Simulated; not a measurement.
# BSmRh3, PBE: a self-consistent calculation at fixed positions

Program: an electronic-structure code (development build), plane waves with its own PAW datasets. The cell is a known structure type with other elements put in, then strained and with its atoms displaced. It was generated, and needn't be a real material.

## Input

Lengths are in Å, energies in eV and positions fractional. Keys for the starting density, mixing and convergence are left out.

```yaml
crystal:
  lattice:
    - [4.249352, 0.036143, 0.01864]
    - [0.036143, 4.324273, -0.017854]
    - [0.01864, -0.017854, 4.546482]
  atoms:
    - { symbol: B, position: [0.475344, 0.554138, 0.498124] }
    - { symbol: Sm, position: [0.008569, 0.963007, 0.991085] }
    - { symbol: Rh, position: [0.041082, 0.489448, 0.527212] }
    - { symbol: Rh, position: [0.472174, 0.019422, 0.506467] }
    - { symbol: Rh, position: [0.491449, 0.461935, 0.008355] }
kpoints:
  mp_grid: { grid: [4, 4, 4], shift: [0.0, 0.0, 0.5] }
magnetization:
  spin_polarized: false
scf:
  occupations: { method: fermi_dirac }
  lower_state_search: "off"
hamiltonian:
  pseudopotentials: { kind: paw }
  xc: pbe
basis:
  ecutwfc: 420
```

## Result

- Free energy: -27606.9173 eV per cell, -5521.3835 eV per atom (its zero depends on the PAW datasets)
- Energy extrapolated to zero smearing: -27606.4627 eV per cell
- Valence electrons: 70
- k-points at the start of the run: 32
- Spin: not polarised

Electrons near each atom are the smooth valence density's integral over a sphere (radii in Å: B 1.15, Sm 1.40, Rh 1.40). The spheres may overlap, only waves up to 11 Å⁻¹ are summed, and the values aren't ionic charges.

| Atom | Electrons |
|---|---|
| B 1 | 3.27 |
| Sm 2 | 13.70 |
| Rh 3 | 16.41 |
| Rh 4 | 16.33 |
| Rh 5 | 16.17 |

Long-wave Fourier components of the smooth valence density, as its integral over the cell times exp(-iG·r), in electrons:

| h k l | d, Å | Re | Im |
|---|---|---|---|
| 0 0 1 | 4.546 | -3.89 | 2.82 |
| 0 1 0 | 4.324 | -3.91 | -2.38 |
| 1 0 0 | 4.249 | -4.24 | -7.44 |
| 0 1 -1 | 3.146 | -0.73 | 1.34 |
| 0 1 1 | 3.120 | -0.90 | 0.64 |
| 1 0 1 | 3.118 | 0.20 | 6.39 |
| 1 0 -1 | 3.091 | -0.94 | 1.39 |
| 1 1 0 | 3.056 | -1.14 | 5.96 |
| 1 -1 0 | 3.005 | -0.45 | -3.42 |
| 1 1 1 | 2.537 | 32.4 | 0.83 |
| 1 1 -1 | 2.536 | 32.8 | 4.77 |
| 1 -1 1 | 2.521 | 31.5 | -6.31 |
| 1 -1 -1 | 2.494 | 31.8 | -2.45 |
| 0 0 2 | 2.273 | 30.3 | -3.45 |

This state isn't known to be the ground state.
